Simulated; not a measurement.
# Cu2O4H4, a composed functional: a self-consistent calculation at fixed positions

Program: an electronic-structure code (development build), plane waves with its own PAW datasets. The cell is a slab in vacuum. It was generated, and needn't be a real material.

## Input

Lengths are in Å, energies in eV and positions fractional. Keys for the starting density, mixing and convergence are left out.

```yaml
crystal:
  lattice:
    - [5.229349, 0.0, 0.0]
    - [-0.061193, 3.011799, 0.0]
    - [0.0, 0.0, 15.077923]
  atoms:
    - { symbol: Cu, position: [0.718306, 0.249495, 0.056665] }
    - { symbol: Cu, position: [0.2712, 0.249105, 0.323893] }
    - { symbol: O, position: [0.753285, 0.763398, 0.138119] }
    - { symbol: O, position: [0.259487, 0.75396, 0.224211] }
    - { symbol: O, position: [0.833586, 0.213127, 0.341528] }
    - { symbol: O, position: [0.306394, 0.259414, 0.035001] }
    - { symbol: H, position: [0.586623, 0.759859, 0.181528] }
    - { symbol: H, position: [0.113966, 0.72748, 0.195586] }
    - { symbol: H, position: [0.823196, 0.253216, 0.251623] }
    - { symbol: H, position: [0.289126, 0.246268, 0.107902] }
kpoints:
  mp_grid: { grid: [4, 6, 1], shift: [0.0, 0.5, 0.0] }
magnetization:
  spin_polarized: false
scf:
  occupations: { method: fermi_dirac }
  lower_state_search: "off"
hamiltonian:
  pseudopotentials: { kind: paw }
  xc: { exchange: r2scan, correlation: pbe }
basis:
  ecutwfc: 500
```

## Result

- Free energy: -15589.1089 eV per cell, -1558.9109 eV per atom (its zero depends on the PAW datasets)
- Energy extrapolated to zero smearing: -15588.9634 eV per cell
- Valence electrons: 66
- k-points at the start of the run: 12
- Spin: not polarised

Electrons near each atom are the smooth valence density's integral over a sphere (radii in Å: Cu 1.40, O 0.95, H 0.66). The spheres may overlap, only waves up to 11 Å⁻¹ are summed, and the values aren't ionic charges.

| Atom | Electrons |
|---|---|
| Cu 1 | 18.42 |
| Cu 2 | 18.00 |
| O 3 | 5.75 |
| O 4 | 5.91 |
| O 5 | 5.37 |
| O 6 | 5.56 |
| H 7 | 0.78 |
| H 8 | 1.32 |
| H 9 | 0.51 |
| H 10 | 0.78 |

Long-wave Fourier components of the smooth valence density, as its integral over the cell times exp(-iG·r), in electrons:

| h k l | d, Å | Re | Im |
|---|---|---|---|
| 0 0 1 | 15.078 | 18.0 | -43.3 |
| 0 0 2 | 7.539 | -2.67 | -4.11 |
| 1 0 0 | 5.228 | -4.88 | -0.86 |
| 0 0 3 | 5.026 | 25.7 | -13.3 |
| 1 0 1 | 4.940 | -13.2 | 18.5 |
| 1 0 -1 | 4.940 | 1.63 | 15.9 |
| 1 0 2 | 4.296 | 15.9 | 22.9 |
| 1 0 -2 | 4.296 | -23.9 | 15.0 |
| 0 0 4 | 3.769 | -2.91 | -32.9 |
| 1 0 3 | 3.623 | 17.9 | -5.77 |
| 1 0 -3 | 3.623 | -22.2 | -12.2 |
| 1 0 4 | 3.058 | -1.10 | -2.31 |
| 1 0 -4 | 3.058 | -3.24 | -10.6 |
| 0 0 5 | 3.016 | -10.9 | -3.01 |

This state isn't known to be the ground state.
